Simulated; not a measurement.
# P2Rb2H4O8, LDA: a self-consistent calculation at fixed positions

Program: an electronic-structure code (development build), plane waves with its own PAW datasets. The cell is strained, with displaced atoms. It was generated, and needn't be a real material.

## Input

Lengths are in Å, energies in eV and positions fractional. Keys for the starting density, mixing and convergence are left out.

```yaml
crystal:
  lattice:
    - [6.042541, 0.007175, 4.551901]
    - [0.009603, 6.318851, -0.003229]
    - [-1.543022, -0.00482, 4.542078]
  atoms:
    - { symbol: P, position: [0.254804, 0.741017, 0.285276] }
    - { symbol: P, position: [0.759576, 0.257611, 0.681471] }
    - { symbol: Rb, position: [0.257225, 0.25183, 0.780994] }
    - { symbol: Rb, position: [0.736201, 0.73856, 0.199687] }
    - { symbol: H, position: [0.427627, 0.739298, 0.762097] }
    - { symbol: H, position: [0.583175, 0.246453, 0.220793] }
    - { symbol: O, position: [0.413691, 0.74574, 0.970897] }
    - { symbol: O, position: [0.605433, 0.234705, 0.008774] }
    - { symbol: O, position: [0.329444, 0.748975, 0.504041] }
    - { symbol: O, position: [0.668615, 0.251086, 0.46478] }
    - { symbol: H, position: [0.007488, 0.5223, 0.484996] }
    - { symbol: H, position: [0.006641, 0.012734, 0.486994] }
    - { symbol: O, position: [0.141766, 0.547857, 0.286039] }
    - { symbol: O, position: [0.871079, 0.05512, 0.718301] }
    - { symbol: O, position: [0.868626, 0.443439, 0.72828] }
    - { symbol: O, position: [0.125241, 0.933697, 0.291721] }
kpoints:
  mp_grid: { grid: [3, 3, 4], shift: [0.5, 0.0, 0.0] }
magnetization:
  spin_polarized: false
scf:
  occupations: { method: fermi_dirac, width: 0.0365 }
  lower_state_search: "off"
hamiltonian:
  pseudopotentials: { kind: paw }
  xc: lda
basis:
  ecutwfc: 420
```

## Result

- Free energy: -12304.9624 eV per cell, -769.0602 eV per atom (its zero depends on the PAW datasets)
- Energy extrapolated to zero smearing: -12304.9624 eV per cell
- Valence electrons: 80
- k-points at the start of the run: 19
- Spin: not polarised

Electrons near each atom are the smooth valence density's integral over a sphere (radii in Å: P 1.39, Rb 1.40, H 0.66, O 0.95). The spheres may overlap, only waves up to 11 Å⁻¹ are summed, and the values aren't ionic charges.

| Atom | Electrons |
|---|---|
| P 1 | 10.82 |
| P 2 | 10.09 |
| Rb 3 | 7.42 |
| Rb 4 | 7.43 |
| H 5 | 1.01 |
| H 6 | 1.02 |
| O 7 | 5.99 |
| O 8 | 5.98 |
| O 9 | 6.11 |
| O 10 | 5.99 |
| H 11 | 0.72 |
| H 12 | 0.77 |
| O 13 | 6.00 |
| O 14 | 5.87 |
| O 15 | 5.92 |
| O 16 | 5.93 |

Long-wave Fourier components of the smooth valence density, as its integral over the cell times exp(-iG·r), in electrons:

| h k l | d, Å | Re | Im |
|---|---|---|---|
| 1 0 0 | 7.186 | -0.15 | 0.39 |
| 0 1 0 | 6.319 | -0.81 | 0.08 |
| 1 1 0 | 4.751 | 15.5 | -0.24 |
| 1 -1 0 | 4.739 | -15.1 | 1.33 |
| 0 0 1 | 4.556 | -4.11 | -0.29 |
| 1 0 1 | 4.544 | -15.1 | 2.20 |
| 0 1 -1 | 3.700 | -17.6 | -0.04 |
| 0 1 1 | 3.691 | 17.5 | 0.82 |
| 1 -1 1 | 3.691 | 1.13 | 1.35 |
| 1 1 1 | 3.687 | -1.83 | -1.45 |
| 2 0 0 | 3.593 | -16.0 | -0.60 |
| 1 0 -1 | 3.397 | -1.24 | 1.10 |
| 2 0 1 | 3.382 | -16.3 | 1.03 |
| 0 2 0 | 3.159 | -16.6 | -1.09 |

This state isn't known to be the ground state.
